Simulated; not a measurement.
# La2Ag2Ga6, r2SCAN: a self-consistent calculation at fixed positions

Program: an electronic-structure code (development build), plane waves with its own PAW datasets. The cell is a known structure type with other elements put in, at an estimated volume. It was generated, and needn't be a real material.

## Input

Lengths are in Å, energies in eV and positions fractional. Keys for the starting density, mixing and convergence are left out.

```yaml
crystal:
  lattice:
    - [0.0, 4.409253, 0.0]
    - [6.191758, -2.204626, 0.0]
    - [3.134744, 0.0, -8.237548]
  atoms:
    - { symbol: La, position: [0.0, 0.0, 0.5] }
    - { symbol: La, position: [0.0, 0.0, 0.0] }
    - { symbol: Ag, position: [0.3893, 0.7786, 0.8058] }
    - { symbol: Ag, position: [0.6107, 0.2214, 0.1942] }
    - { symbol: Ga, position: [0.7504, 0.5008, 0.875] }
    - { symbol: Ga, position: [0.2496, 0.4992, 0.125] }
    - { symbol: Ga, position: [0.25, 0.5, 0.6249] }
    - { symbol: Ga, position: [0.75, 0.5, 0.3751] }
    - { symbol: Ga, position: [0.389, 0.778, 0.3053] }
    - { symbol: Ga, position: [0.611, 0.222, 0.6947] }
kpoints:
  mp_grid: { grid: [5, 3, 3], shift: [0.0, 0.5, 0.5] }
magnetization:
  spin_polarized: false
scf:
  occupations: { method: fermi_dirac }
  lower_state_search: "off"
hamiltonian:
  pseudopotentials: { kind: paw }
  xc: r2scan
basis:
  ecutwfc: 500
```

## Result

- Free energy: -50483.7711 eV per cell, -5048.3771 eV per atom (its zero depends on the PAW datasets)
- Energy extrapolated to zero smearing: -50483.7135 eV per cell
- Valence electrons: 138
- k-points at the start of the run: 23
- Spin: not polarised

Electrons near each atom are the smooth valence density's integral over a sphere (radii in Å: La 1.40, Ag 1.40, Ga 1.40). The spheres may overlap, only waves up to 11 Å⁻¹ are summed, and the values aren't ionic charges.

| Atom | Electrons |
|---|---|
| La 1 | 8.09 |
| La 2 | 8.10 |
| Ag 3 | 18.19 |
| Ag 4 | 18.19 |
| Ga 5 | 11.92 |
| Ga 6 | 11.92 |
| Ga 7 | 11.93 |
| Ga 8 | 11.93 |
| Ga 9 | 12.06 |
| Ga 10 | 12.06 |

Long-wave Fourier components of the smooth valence density, as its integral over the cell times exp(-iG·r), in electrons:

| h k l | d, Å | Re | Im |
|---|---|---|---|
| 0 0 1 | 8.238 | 3.94 | 0.00 |
| 0 1 1 | 5.805 | -9.12 | 0.00 |
| 0 1 0 | 5.787 | -20.2 | 0.00 |
| 1 -1 0 | 4.120 | -27.3 | 0.00 |
| 1 0 0 | 4.120 | -27.3 | 0.00 |
| 0 0 2 | 4.119 | -27.3 | 0.00 |
| 0 1 2 | 4.118 | -27.6 | 0.00 |
| 0 1 -1 | 4.099 | 9.17 | 0.00 |
| 1 -1 -1 | 3.887 | 2.90 | 0.00 |
| 1 0 1 | 3.887 | 2.91 | 0.00 |
| 1 0 -1 | 3.511 | -7.09 | 0.00 |
| 1 -1 1 | 3.511 | -7.09 | 0.00 |
| 1 0 2 | 3.117 | 15.6 | 0.00 |
| 1 -1 -2 | 3.117 | 15.6 | 0.00 |

This state isn't known to be the ground state.
